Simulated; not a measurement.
# Tb2P2As2, a composed functional: a self-consistent calculation at fixed positions

Program: an electronic-structure code (development build), plane waves with its own PAW datasets. The cell is a known structure type with other elements put in, at an estimated volume. It was generated, and needn't be a real material.

## Input

Lengths are in Å, energies in eV and positions fractional. Keys for the starting density, mixing and convergence are left out.

```yaml
crystal:
  lattice:
    - [3.968651, 0.0, 0.0]
    - [0.0, 3.968651, 0.0]
    - [0.0, 0.0, 8.08928]
  atoms:
    - { symbol: Tb, position: [0.0, 0.5, 0.295] }
    - { symbol: Tb, position: [0.5, 0.0, 0.705] }
    - { symbol: P, position: [0.0, 0.0, 0.0] }
    - { symbol: P, position: [0.5, 0.5, 0.0] }
    - { symbol: As, position: [0.0, 0.5, 0.641] }
    - { symbol: As, position: [0.5, 0.0, 0.359] }
kpoints:
  mp_grid: { grid: [3, 3, 1], shift: [0, 0, 0] }
magnetization:
  spin_polarized: false
scf:
  occupations: { method: fermi_dirac }
hamiltonian:
  pseudopotentials: { kind: paw }
  xc:
    exchange: hjs_pbesol
    correlation: pbesol
    exx: { coeff: 0.208, omega: 0.19 }
basis:
  ecutwfc: 420
```

## Result

The hybrid ran on the mesh above. Its free energy and density were then corrected to a 5×5×3 mesh, by adding the change that a PBEsol run showed between the two meshes.

- Free energy: -30850.5423 eV per cell, -5141.7570 eV per atom (its zero depends on the PAW datasets)
- Valence electrons: 78
- Spin: not polarised

Electrons near each atom are the smooth valence density's integral over a sphere (radii in Å: Tb 1.40, P 1.39, As 1.40). The spheres may overlap, only waves up to 11 Å⁻¹ are summed, and the values aren't ionic charges.

| Atom | Electrons |
|---|---|
| Tb 1 | 16.81 |
| Tb 2 | 16.81 |
| P 3 | 4.16 |
| P 4 | 4.14 |
| As 5 | 14.13 |
| As 6 | 14.13 |

Long-wave Fourier components of the smooth valence density, as its integral over the cell times exp(-iG·r), in electrons:

| h k l | d, Å | Re | Im |
|---|---|---|---|
| 0 0 1 | 8.089 | -18.9 | 0.00 |
| 0 0 2 | 4.045 | -22.8 | 0.00 |
| 0 1 0 | 3.969 | 0.05 | 0.00 |
| 1 0 0 | 3.969 | 0.05 | 0.00 |
| 0 1 1 | 3.563 | 0.00 | 7.61 |
| 0 1 -1 | 3.563 | 0.00 | -7.61 |
| 1 0 1 | 3.563 | 0.00 | -7.61 |
| 1 0 -1 | 3.563 | 0.00 | 7.61 |
| 0 1 2 | 2.833 | 0.00 | 7.22 |
| 0 1 -2 | 2.833 | 0.00 | -7.22 |
| 1 0 2 | 2.833 | 0.00 | -7.22 |
| 1 0 -2 | 2.833 | 0.00 | 7.22 |
| 1 1 0 | 2.806 | -38.0 | 0.00 |
| 1 -1 0 | 2.806 | -38.0 | 0.00 |

A later search on this cell and these settings reached a lower state, so the state above isn't the ground state.
